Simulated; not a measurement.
# Nd2Fe2Si4, PBE: a self-consistent calculation at fixed positions

Program: an electronic-structure code (development build), plane waves with its own PAW datasets. The cell is strained, with displaced atoms. It was generated, and needn't be a real material.

## Input

Lengths are in Å, energies in eV and positions fractional. Keys for the starting density, mixing and convergence are left out.

```yaml
crystal:
  lattice:
    - [4.236928, 0.000135, 0.095318]
    - [2.118184, -8.491243, 0.075]
    - [-0.093539, 0.012933, -4.108284]
  atoms:
    - { symbol: Nd, position: [0.108276, 0.820655, 0.760764] }
    - { symbol: Nd, position: [0.833113, 0.191149, 0.272996] }
    - { symbol: Fe, position: [0.753965, 0.506422, 0.71818] }
    - { symbol: Fe, position: [0.240239, 0.509066, 0.219844] }
    - { symbol: Si, position: [0.486484, 0.080049, 0.746331] }
    - { symbol: Si, position: [0.53251, 0.946109, 0.334427] }
    - { symbol: Si, position: [0.290701, 0.332476, 0.765243] }
    - { symbol: Si, position: [0.637931, 0.639995, 0.266567] }
kpoints:
  mp_grid: { grid: [5, 2, 5], shift: [0.0, 0.0, 0.5] }
magnetization:
  spin_polarized: false
scf:
  occupations: { method: cold, width: 0.0157 }
  lower_state_search: "off"
hamiltonian:
  pseudopotentials: { kind: paw }
  xc: pbe
basis:
  ecutwfc: 420
```

## Result

- Free energy: -26164.5939 eV per cell, -3270.5742 eV per atom (its zero depends on the PAW datasets)
- Energy extrapolated to zero smearing: -26164.5938 eV per cell
- Valence electrons: 76
- k-points at the start of the run: 26
- Spin: not polarised

Electrons near each atom are the smooth valence density's integral over a sphere (radii in Å: Nd 1.40, Fe 1.40, Si 1.40). The spheres may overlap, only waves up to 11 Å⁻¹ are summed, and the values aren't ionic charges.

| Atom | Electrons |
|---|---|
| Nd 1 | 11.53 |
| Nd 2 | 11.61 |
| Fe 3 | 15.69 |
| Fe 4 | 15.66 |
| Si 5 | 3.98 |
| Si 6 | 3.75 |
| Si 7 | 3.59 |
| Si 8 | 3.64 |

Long-wave Fourier components of the smooth valence density, as the integral over the cell of the density times exp(-iG·r), in electrons:

| h k l | d, Å | Re | Im |
|---|---|---|---|
| 0 1 0 | 8.491 | -18.3 | 0.25 |
| 0 2 0 | 4.246 | 15.5 | -2.47 |
| 1 0 0 | 4.108 | 6.65 | 2.03 |
| 1 1 0 | 4.108 | 10.4 | 2.59 |
| 0 0 1 | 4.105 | -2.05 | 0.34 |
| 0 1 -1 | 3.705 | 9.61 | 0.10 |
| 0 1 1 | 3.687 | -11.5 | 2.02 |
| 1 -1 0 | 3.391 | -7.40 | -1.21 |
| 1 2 0 | 3.390 | 2.82 | 1.86 |
| 1 1 -1 | 2.972 | -16.2 | 6.94 |
| 1 0 -1 | 2.967 | 11.3 | -7.49 |
| 0 2 -1 | 2.961 | 9.76 | 0.64 |
| 0 2 1 | 2.942 | -10.2 | 0.91 |
| 1 0 1 | 2.844 | -10.4 | -4.08 |

This state isn't known to be the ground state. Spin polarisation was switched off, and a magnetic state may lie much lower.
